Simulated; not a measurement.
# Li3TbBi2, PBE: a self-consistent calculation at fixed positions

Program: an electronic-structure code (development build), plane waves with its own PAW datasets. The cell is strained, with displaced atoms. It was generated, and needn't be a real material.

## Input

Lengths are in Å, energies in eV and positions fractional. Keys for the starting density, mixing and convergence are left out.

```yaml
crystal:
  lattice:
    - [4.698459, 0.107828, 0.005339]
    - [-2.255848, 4.003848, -0.125064]
    - [0.008453, -0.223746, 7.15915]
  atoms:
    - { symbol: Li, position: [0.381328, 0.63129, 0.699084] }
    - { symbol: Li, position: [0.645607, 0.3964, 0.390386] }
    - { symbol: Li, position: [0.086817, 0.037276, 0.475902] }
    - { symbol: Tb, position: [0.015904, 0.930422, 0.955061] }
    - { symbol: Bi, position: [0.354247, 0.625701, 0.235265] }
    - { symbol: Bi, position: [0.624785, 0.2971, 0.776386] }
kpoints:
  mp_grid: { grid: [4, 5, 3], shift: [0.0, 0.5, 0.5] }
magnetization:
  spin_polarized: true
scf:
  occupations: { method: fermi_dirac }
hamiltonian:
  pseudopotentials: { kind: paw }
  xc: pbe
basis:
  ecutwfc: 420
```

## Result

- Free energy: -35353.3510 eV per cell, -5892.2252 eV per atom (its zero depends on the PAW datasets)
- Energy extrapolated to zero smearing: -35353.2711 eV per cell
- Valence electrons: 58
- k-points at the start of the run: 31
- Spin: collinear
- Total spin moment of the cell: about 5.8 μB

Electrons near each atom are the smooth valence density's integral over a sphere (radii in Å: Li 1.40, Tb 1.40, Bi 1.40). The spheres may overlap, only waves up to 11 Å⁻¹ are summed, and the values aren't ionic charges. The spin moments are the program's own, from other spheres that don't overlap.

| Atom | Electrons | Spin moment, μB |
|---|---|---|
| Li 1 | 2.94 | 0.00 |
| Li 2 | 2.88 | 0.00 |
| Li 3 | 2.56 | 0.00 |
| Tb 4 | 16.80 | 5.74 |
| Bi 5 | 12.98 | -0.01 |
| Bi 6 | 13.18 | -0.01 |

Long-wave Fourier components of the smooth valence density, as its integral over the cell times exp(-iG·r), in electrons:

| h k l | d, Å | Re | Im |
|---|---|---|---|
| 0 0 1 | 7.149 | 14.2 | 4.99 |
| 1 0 0 | 4.145 | -1.00 | -3.23 |
| 0 1 0 | 4.049 | 1.17 | 3.13 |
| 1 -1 0 | 3.983 | 7.74 | -6.64 |
| 1 0 -1 | 3.630 | 22.3 | -2.43 |
| 0 1 -1 | 3.620 | -1.78 | -1.23 |
| 0 0 2 | 3.575 | -6.55 | 9.69 |
| 1 0 1 | 3.544 | -0.88 | 1.22 |
| 1 -1 1 | 3.531 | 23.8 | -5.62 |
| 0 1 1 | 3.434 | 21.0 | 11.6 |
| 1 -1 -1 | 3.430 | -7.68 | -5.01 |
| 0 1 -2 | 2.765 | 14.8 | -1.61 |
| 1 0 -2 | 2.745 | 24.2 | -4.84 |
| 1 -1 2 | 2.706 | 22.3 | -3.14 |

This state isn't known to be the ground state. An open f shell has many self-consistent states, and a run often ends in a higher one.
